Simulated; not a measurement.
# Ru2O4, r2SCAN: a self-consistent calculation at fixed positions

Program: an electronic-structure code (development build), plane waves with its own PAW datasets. The cell is disordered. It was generated, and needn't be a real material.

## Input

Lengths are in Å, energies in eV and positions fractional. Keys for the starting density, mixing and convergence are left out.

```yaml
crystal:
  lattice:
    - [4.705245, -0.364228, -0.713239]
    - [-0.203482, 3.95584, 0.447771]
    - [0.421839, -0.350519, 3.639781]
  atoms:
    - { symbol: Ru, position: [0.327145, 0.402834, 0.000291] }
    - { symbol: Ru, position: [0.674544, 0.933263, 0.600553] }
    - { symbol: O, position: [0.036736, 0.488427, 0.488933] }
    - { symbol: O, position: [0.183818, 0.958576, 0.588285] }
    - { symbol: O, position: [0.826341, 0.491738, 0.024809] }
    - { symbol: O, position: [0.023719, 0.900306, 0.1383] }
kpoints:
  mp_grid: { grid: [4, 5, 5], shift: [0.5, 0.5, 0.5] }
magnetization:
  spin_polarized: false
scf:
  occupations: { method: fermi_dirac, width: 0.1279 }
  lower_state_search: "off"
hamiltonian:
  pseudopotentials: { kind: paw }
  xc: r2scan
basis:
  ecutwfc: 500
```

## Result

- Free energy: -14036.2512 eV per cell, -2339.3752 eV per atom (its zero depends on the PAW datasets)
- Energy extrapolated to zero smearing: -14036.0387 eV per cell
- Valence electrons: 56
- k-points at the start of the run: 50
- Spin: not polarised

Electrons near each atom are the smooth valence density's integral over a sphere (radii in Å: Ru 1.40, O 0.95). The spheres may overlap, only waves up to 11 Å⁻¹ are summed, and the values aren't ionic charges.

| Atom | Electrons |
|---|---|
| Ru 1 | 14.54 |
| Ru 2 | 14.47 |
| O 3 | 5.38 |
| O 4 | 5.39 |
| O 5 | 5.38 |
| O 6 | 5.40 |

Long-wave Fourier components of the smooth valence density, as the integral over the cell of the density times exp(-iG·r), in electrons:

| h k l | d, Å | Re | Im |
|---|---|---|---|
| 1 0 0 | 4.722 | 3.07 | -2.03 |
| 0 1 0 | 3.945 | -0.02 | 1.59 |
| 0 0 1 | 3.679 | 1.14 | 4.43 |
| 1 -1 0 | 3.265 | 5.78 | 4.77 |
| 1 0 -1 | 2.940 | 0.96 | -1.96 |
| 1 0 1 | 2.866 | -4.57 | -12.5 |
| 1 1 0 | 2.835 | -7.74 | 10.1 |
| 0 1 1 | 2.700 | -15.4 | -1.97 |
| 0 1 -1 | 2.682 | -13.5 | -12.0 |
| 1 -1 -1 | 2.472 | 15.3 | -4.13 |
| 1 -1 1 | 2.414 | 5.01 | -6.87 |
| 2 0 0 | 2.361 | -6.43 | -2.27 |
| 1 1 -1 | 2.258 | 6.12 | 7.00 |
| 1 1 1 | 2.234 | 5.22 | -0.87 |

This state isn't known to be the ground state.
